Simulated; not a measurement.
# Fe2CsP2, HSE06: a self-consistent calculation at fixed positions

Program: an electronic-structure code (development build), plane waves with its own PAW datasets. The cell is a known structure type with other elements put in, at an estimated volume. It was generated, and needn't be a real material.

## Input

Lengths are in Å, energies in eV and positions fractional. Keys for the starting density, mixing and convergence are left out.

```yaml
crystal:
  lattice:
    - [0.0, 3.934274, 0.0]
    - [3.934274, 0.0, 0.0]
    - [1.967137, 1.967137, -6.373728]
  atoms:
    - { symbol: Fe, position: [0.75, 0.25, 0.5] }
    - { symbol: Fe, position: [0.25, 0.75, 0.5] }
    - { symbol: Cs, position: [0.0, 0.0, 0.0] }
    - { symbol: P, position: [0.3456, 0.3456, 0.3088] }
    - { symbol: P, position: [0.6544, 0.6544, 0.6912] }
kpoints:
  mp_grid: { grid: [3, 3, 2], shift: [0, 0, 0] }
magnetization:
  spin_polarized: false
scf:
  occupations: { method: cold, width: 0.0622 }
hamiltonian:
  pseudopotentials: { kind: paw }
  xc: hse06
basis:
  ecutwfc: 420
```

## Result

The hybrid ran on the mesh above. Its free energy and density were then corrected to a 5×5×3 mesh, by adding the change that a PBE run showed between the two meshes.

- Free energy: -16144.3531 eV per cell, -3228.8706 eV per atom (its zero depends on the PAW datasets)
- Valence electrons: 51
- k-points at the start of the run: 8
- Spin: not polarised

Electrons near each atom are the smooth valence density's integral over a sphere (radii in Å: Fe 1.40, Cs 1.40, P 1.39). The spheres may overlap, only waves up to 11 Å⁻¹ are summed, and the values aren't ionic charges.

| Atom | Electrons |
|---|---|
| Fe 1 | 15.97 |
| Fe 2 | 15.97 |
| Cs 3 | 6.76 |
| P 4 | 4.72 |
| P 5 | 4.72 |

Long-wave Fourier components of the smooth valence density, as its integral over the cell times exp(-iG·r), in electrons:

| h k l | d, Å | Re | Im |
|---|---|---|---|
| 0 0 1 | 6.374 | -25.6 | 0.00 |
| 0 1 0 | 3.759 | 1.38 | 0.00 |
| 0 1 1 | 3.759 | 1.38 | 0.00 |
| 1 0 0 | 3.759 | 1.38 | 0.00 |
| 1 0 1 | 3.759 | 1.38 | 0.00 |
| 0 0 2 | 3.187 | 24.1 | 0.00 |
| 0 1 2 | 2.887 | 5.82 | 0.00 |
| 0 1 -1 | 2.887 | 5.82 | 0.00 |
| 1 0 2 | 2.887 | 5.82 | 0.00 |
| 1 0 -1 | 2.887 | 5.82 | 0.00 |
| 1 1 1 | 2.782 | -16.4 | 0.00 |
| 1 -1 0 | 2.782 | -16.4 | 0.00 |
| 1 1 0 | 2.550 | 21.8 | 0.00 |
| 1 1 2 | 2.550 | 21.8 | 0.00 |

This state isn't known to be the ground state.
